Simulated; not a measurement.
# Rb2PbCl6, a composed functional: a self-consistent calculation at fixed positions

Program: an electronic-structure code (development build), plane waves with its own PAW datasets. The cell is a known structure type with other elements put in, at an estimated volume, with no exact symmetry. It was generated, and needn't be a real material.

## Input

Lengths are in Å, energies in eV and positions fractional. Keys for the starting density, mixing and convergence are left out.

```yaml
crystal:
  lattice:
    - [0.07084117, 5.05624775, 5.07267031]
    - [5.07354782, 0.10385008, 5.03966139]
    - [5.08134318, 5.03103419, 0.09605473]
  atoms:
    - { symbol: Rb, position: [0.251669, 0.244265, 0.256355] }
    - { symbol: Rb, position: [0.749872, 0.747969, 0.752501] }
    - { symbol: Pb, position: [0.003986, 0.011783, 0.99376] }
    - { symbol: Cl, position: [0.751942, 0.238285, 0.241067] }
    - { symbol: Cl, position: [0.244221, 0.75412, 0.246274] }
    - { symbol: Cl, position: [0.227995, 0.759465, 0.766538] }
    - { symbol: Cl, position: [0.754968, 0.237742, 0.770839] }
    - { symbol: Cl, position: [0.234789, 0.236238, 0.766459] }
    - { symbol: Cl, position: [0.757539, 0.76348, 0.234651] }
kpoints:
  mp_grid: { grid: [3, 3, 3], shift: [0.0, 0.5, 0.0] }
magnetization:
  spin_polarized: false
scf:
  occupations: { method: gaussian, width: 0.1558 }
  lower_state_search: "off"
hamiltonian:
  pseudopotentials: { kind: paw }
  xc: { exchange: { slater: 0.53, rpbe: 0.47 }, correlation: lda }
basis:
  ecutwfc: 420
```

## Result

- Free energy: -24712.9046 eV per cell, -2745.8783 eV per atom (its zero depends on the PAW datasets)
- Energy extrapolated to zero smearing: -24712.9046 eV per cell
- Valence electrons: 74
- k-points at the start of the run: 14
- Spin: not polarised

Electrons near each atom are the smooth valence density's integral over a sphere (radii in Å: Rb 1.40, Pb 1.40, Cl 1.28). The spheres may overlap, only waves up to 11 Å⁻¹ are summed, and the values aren't ionic charges.

| Atom | Electrons |
|---|---|
| Rb 1 | 7.44 |
| Rb 2 | 7.44 |
| Pb 3 | 12.36 |
| Cl 4 | 6.27 |
| Cl 5 | 6.24 |
| Cl 6 | 6.26 |
| Cl 7 | 6.29 |
| Cl 8 | 6.32 |
| Cl 9 | 6.24 |

Long-wave Fourier components of the smooth valence density, as the integral over the cell of the density times exp(-iG·r), in electrons:

| h k l | d, Å | Re | Im |
|---|---|---|---|
| 1 1 1 | 5.894 | 13.7 | -0.57 |
| 1 0 0 | 5.785 | 13.3 | -0.16 |
| 0 0 1 | 5.745 | 14.1 | 0.30 |
| 0 1 0 | 5.733 | 13.8 | -0.72 |
| 0 1 1 | 5.041 | 8.84 | -0.49 |
| 1 1 0 | 5.007 | 8.80 | -0.50 |
| 1 0 1 | 4.990 | 8.77 | 1.80 |
| 2 1 1 | 3.581 | 10.0 | -0.13 |
| 1 2 1 | 3.574 | 10.1 | -1.66 |
| 1 1 2 | 3.574 | 10.2 | 0.10 |
| 1 0 -1 | 3.531 | 10.1 | -0.82 |
| 1 -1 0 | 3.519 | 9.96 | 0.04 |
| 0 1 -1 | 3.490 | 9.99 | -0.90 |
| 1 2 2 | 3.066 | 6.84 | -0.80 |

This state isn't known to be the ground state.
